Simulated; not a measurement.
# O3ClRb, r2SCAN: a self-consistent calculation at fixed positions

Program: an electronic-structure code (development build), plane waves with its own PAW datasets. The cell is a crystal's, with a point defect. It was generated, and needn't be a real material.

## Input

Lengths are in Å, energies in eV and positions fractional. Keys for the starting density, mixing and convergence are left out.

```yaml
crystal:
  lattice:
    - [4.407792, 0.001841, -0.000851]
    - [0.370674, 4.388846, -0.006363]
    - [0.368135, 0.332762, 4.386259]
  atoms:
    - { symbol: O, position: [0.605733, 0.691951, 0.139073] }
    - { symbol: O, position: [0.171695, 0.610001, 0.604126] }
    - { symbol: O, position: [0.592962, 0.08308, 0.658925] }
    - { symbol: Cl, position: [0.515052, 0.51868, 0.500695] }
    - { symbol: Rb, position: [0.015739, 0.997139, 0.982036] }
kpoints:
  mp_grid: { grid: [4, 4, 4], shift: [0.5, 0.0, 0.0] }
magnetization:
  spin_polarized: false
scf:
  occupations: { method: fermi_dirac }
  lower_state_search: "off"
hamiltonian:
  pseudopotentials: { kind: paw }
  xc: r2scan
basis:
  ecutwfc: 500
```

## Result

- Free energy: -6059.5200 eV per cell, -1211.9040 eV per atom (its zero depends on the PAW datasets)
- Energy extrapolated to zero smearing: -6059.5168 eV per cell
- Valence electrons: 34
- k-points at the start of the run: 32
- Spin: not polarised

Electrons near each atom are the smooth valence density's integral over a sphere (radii in Å: O 0.95, Cl 1.28, Rb 1.40). The spheres may overlap, only waves up to 11 Å⁻¹ are summed, and the values aren't ionic charges.

| Atom | Electrons |
|---|---|
| O 1 | 5.54 |
| O 2 | 5.71 |
| O 3 | 5.42 |
| Cl 4 | 6.87 |
| Rb 5 | 7.58 |

Long-wave Fourier components of the smooth valence density, as its integral over the cell times exp(-iG·r), in electrons:

| h k l | d, Å | Re | Im |
|---|---|---|---|
| 0 0 1 | 4.387 | -2.31 | 4.35 |
| 1 0 0 | 4.379 | -4.70 | 1.41 |
| 0 1 0 | 4.377 | 0.14 | 6.26 |
| 1 0 1 | 3.226 | 8.57 | 4.10 |
| 1 1 0 | 3.224 | 5.44 | 3.04 |
| 0 1 1 | 3.220 | 11.0 | 4.21 |
| 0 1 -1 | 2.989 | 3.36 | -1.48 |
| 1 0 -1 | 2.986 | 2.84 | 1.46 |
| 1 -1 0 | 2.981 | 2.48 | 3.68 |
| 1 1 1 | 2.748 | -7.82 | -7.10 |
| 1 1 -1 | 2.470 | 8.31 | -7.19 |
| 1 -1 1 | 2.468 | 8.15 | -7.88 |
| 1 -1 -1 | 2.463 | 7.16 | 6.93 |
| 0 0 2 | 2.193 | 2.98 | -9.14 |

This state isn't known to be the ground state.
